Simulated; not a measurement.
# I4Sc2, HSE06: a self-consistent calculation at fixed positions

Program: an electronic-structure code (development build), plane waves with its own PAW datasets. The cell is a known structure type with other elements put in, at an estimated volume. It was generated, and needn't be a real material.

## Input

Lengths are in Å, energies in eV and positions fractional. Keys for the starting density, mixing and convergence are left out.

```yaml
crystal:
  lattice:
    - [0.0, 0.0, 6.258404]
    - [6.248034, 0.0, 0.0]
    - [3.124017, 5.867448, -3.129202]
  atoms:
    - { symbol: I, position: [0.11811, 0.1032, 0.23622] }
    - { symbol: I, position: [0.88189, 0.8968, 0.76378] }
    - { symbol: I, position: [0.38189, 0.33942, 0.76378] }
    - { symbol: I, position: [0.61811, 0.66058, 0.23622] }
    - { symbol: Sc, position: [0.25, 0.0, 0.0] }
    - { symbol: Sc, position: [0.75, 0.0, 0.0] }
kpoints:
  mp_grid: { grid: [2, 2, 2], shift: [0, 0, 0] }
magnetization:
  spin_polarized: false
scf:
  occupations: { method: fermi_dirac }
hamiltonian:
  pseudopotentials: { kind: paw }
  xc: hse06
basis:
  ecutwfc: 420
```

## Result

The hybrid ran on the mesh above. Its free energy and density were then corrected to a 3×3×3 mesh, by adding the change that a PBE run showed between the two meshes.

- Free energy: -34345.1651 eV per cell, -5724.1942 eV per atom (its zero depends on the PAW datasets)
- Valence electrons: 90
- k-points at the start of the run: 5
- Spin: not polarised

Electrons near each atom are the smooth valence density's integral over a sphere (radii in Å: I 1.40, Sc 1.40). The spheres may overlap, only waves up to 11 Å⁻¹ are summed, and the values aren't ionic charges.

| Atom | Electrons |
|---|---|
| I 1 | 15.33 |
| I 2 | 15.33 |
| I 3 | 15.33 |
| I 4 | 15.33 |
| Sc 5 | 10.17 |
| Sc 6 | 10.17 |

Long-wave Fourier components of the smooth valence density, as its integral over the cell times exp(-iG·r), in electrons:

| h k l | d, Å | Re | Im |
|---|---|---|---|
| 0 0 1 | 5.867 | 23.5 | 0.00 |
| 0 1 0 | 5.515 | 25.6 | 0.00 |
| 0 1 1 | 5.515 | 25.6 | 0.00 |
| 1 1 1 | 3.531 | -45.1 | 0.00 |
| 1 1 -1 | 3.531 | 45.1 | 0.00 |
| 1 -1 0 | 3.531 | 45.1 | 0.00 |
| 1 -1 -2 | 3.531 | -45.1 | 0.00 |
| 0 1 -1 | 3.316 | 9.08 | 0.00 |
| 0 1 2 | 3.316 | 9.08 | 0.00 |
| 2 0 -1 | 3.129 | 28.9 | 0.00 |
| 0 2 1 | 3.124 | -25.8 | 0.00 |
| 0 0 2 | 2.934 | -26.4 | 0.00 |
| 2 0 0 | 2.761 | -8.41 | 0.00 |
| 2 0 -2 | 2.761 | -8.41 | 0.00 |

This state isn't known to be the ground state.
